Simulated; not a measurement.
# Dy2Cs2Cd2Se6, PBE: a self-consistent calculation at fixed positions

Program: an electronic-structure code (development build), plane waves with its own PAW datasets. The cell matches entry 4313794 of the Crystallography Open Database, at 1.015 times its volume per atom.

## Input

Lengths are in Å, energies in eV and positions fractional. Keys for the starting density, mixing and convergence are left out.

```yaml
crystal:
  lattice:
    - [4.263456, 0.0, 0.0]
    - [2.131728, -7.953914, 0.0]
    - [0.0, 0.0, -11.139118]
  atoms:
    - { symbol: Dy, position: [0.0, 0.0, 0.0] }
    - { symbol: Dy, position: [0.0, 0.0, 0.5] }
    - { symbol: Cs, position: [0.74261, 0.51478, 0.75] }
    - { symbol: Cs, position: [0.25739, 0.48522, 0.25] }
    - { symbol: Cd, position: [0.45829, 0.08342, 0.75] }
    - { symbol: Cd, position: [0.54171, 0.91658, 0.25] }
    - { symbol: Se, position: [0.3798, 0.2404, 0.95469] }
    - { symbol: Se, position: [0.6202, 0.7596, 0.45469] }
    - { symbol: Se, position: [0.6202, 0.7596, 0.04531] }
    - { symbol: Se, position: [0.3798, 0.2404, 0.54531] }
    - { symbol: Se, position: [0.05976, 0.88048, 0.75] }
    - { symbol: Se, position: [0.94024, 0.11952, 0.25] }
kpoints:
  mp_grid: { grid: [5, 3, 2], shift: [0.0, 0.5, 0.5] }
magnetization:
  spin_polarized: false
scf:
  occupations: { method: fermi_dirac }
  lower_state_search: "off"
hamiltonian:
  pseudopotentials: { kind: paw }
  xc: pbe
basis:
  ecutwfc: 420
```

## Result

- Free energy: -81884.0459 eV per cell, -6823.6705 eV per atom (its zero depends on the PAW datasets)
- Energy extrapolated to zero smearing: -81883.2495 eV per cell
- Valence electrons: 194
- k-points at the start of the run: 8
- Spin: not polarised

Electrons near each atom are the smooth valence density's integral over a sphere (radii in Å: Dy 1.40, Cs 1.40, Cd 1.40, Se 1.40). The spheres may overlap, only waves up to 11 Å⁻¹ are summed, and the values aren't ionic charges.

| Atom | Electrons |
|---|---|
| Dy 1 | 17.80 |
| Dy 2 | 17.80 |
| Cs 3 | 6.70 |
| Cs 4 | 6.70 |
| Cd 5 | 18.84 |
| Cd 6 | 18.84 |
| Se 7 | 15.03 |
| Se 8 | 15.03 |
| Se 9 | 15.03 |
| Se 10 | 15.03 |
| Se 11 | 15.08 |
| Se 12 | 15.08 |

Long-wave Fourier components of the smooth valence density, as its integral over the cell times exp(-iG·r), in electrons:

| h k l | d, Å | Re | Im |
|---|---|---|---|
| 0 1 0 | 7.954 | 79.9 | 0.00 |
| 0 1 1 | 6.473 | 13.3 | 0.00 |
| 0 1 -1 | 6.473 | -13.3 | 0.00 |
| 0 0 2 | 5.570 | 6.03 | 0.00 |
| 0 1 2 | 4.562 | -3.19 | 0.00 |
| 0 1 -2 | 4.562 | -3.19 | 0.00 |
| 1 0 0 | 4.118 | -14.5 | 0.00 |
| 1 1 0 | 4.118 | -14.5 | 0.00 |
| 0 2 0 | 3.977 | 5.66 | 0.00 |
| 1 0 1 | 3.863 | 18.0 | 0.00 |
| 1 0 -1 | 3.863 | -18.0 | 0.00 |
| 1 1 1 | 3.863 | -18.0 | 0.00 |
| 1 1 -1 | 3.863 | 18.0 | 0.00 |
| 0 2 1 | 3.745 | 4.90 | 0.00 |

This state isn't known to be the ground state.
